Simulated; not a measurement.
# Hg, r2SCAN: a self-consistent calculation at fixed positions

Program: an electronic-structure code (development build), plane waves with its own PAW datasets. The system is an isolated atom, molecule or cluster in a periodic box.

## Input

Lengths are in Å, energies in eV and positions fractional. Keys for the starting density, mixing and convergence are left out.

```yaml
crystal:
  lattice:
    - [11.059416, 0.0, 0.0]
    - [0.0, 11.935262, 0.0]
    - [0.0, 0.0, 9.108529]
  atoms:
    - { symbol: Hg, position: [0.085403, 0.692948, 0.044236] }
kpoints:
  mp_grid: { grid: [1, 1, 1], shift: [0.0, 0.0, 0.0] }
magnetization:
  spin_polarized: false
scf:
  occupations: { method: fermi_dirac }
  lower_state_search: "off"
hamiltonian:
  pseudopotentials: { kind: paw }
  xc: r2scan
basis:
  ecutwfc: 500
```

## Result

- Free energy: -13827.3594 eV per cell, -13827.3594 eV per atom (its zero depends on the PAW datasets)
- Energy extrapolated to zero smearing: -13827.3594 eV per cell
- Valence electrons: 20
- k-points at the start of the run: 1
- Spin: not polarised

Electrons near each atom are the smooth valence density's integral over a sphere (radii in Å: Hg 1.40). The spheres may overlap, only waves up to 11 Å⁻¹ are summed, and the values aren't ionic charges.

| Atom | Electrons |
|---|---|
| Hg 1 | 18.50 |

Long-wave Fourier components of the smooth valence density, as its integral over the cell times exp(-iG·r), in electrons:

| h k l | d, Å | Re | Im |
|---|---|---|---|
| 0 1 0 | 11.935 | -6.79 | 18.1 |
| 1 0 0 | 11.059 | 16.5 | -9.84 |
| 0 0 1 | 9.108 | 18.2 | -5.18 |
| 1 1 0 | 8.112 | 3.30 | 18.3 |
| 1 -1 0 | 8.112 | -14.5 | -11.7 |
| 0 1 1 | 7.241 | -1.47 | 18.2 |
| 0 1 -1 | 7.241 | -10.9 | 14.7 |
| 1 0 1 | 7.031 | 12.5 | -13.2 |
| 1 0 -1 | 7.031 | 17.6 | -4.66 |
| 1 1 1 | 6.058 | 7.77 | 15.8 |
| 1 1 -1 | 6.058 | -1.76 | 17.6 |
| 1 -1 1 | 6.058 | -16.3 | -6.83 |
| 1 -1 -1 | 6.058 | -10.2 | -14.4 |
| 0 2 0 | 5.968 | -13.3 | -11.6 |

This state isn't known to be the ground state.
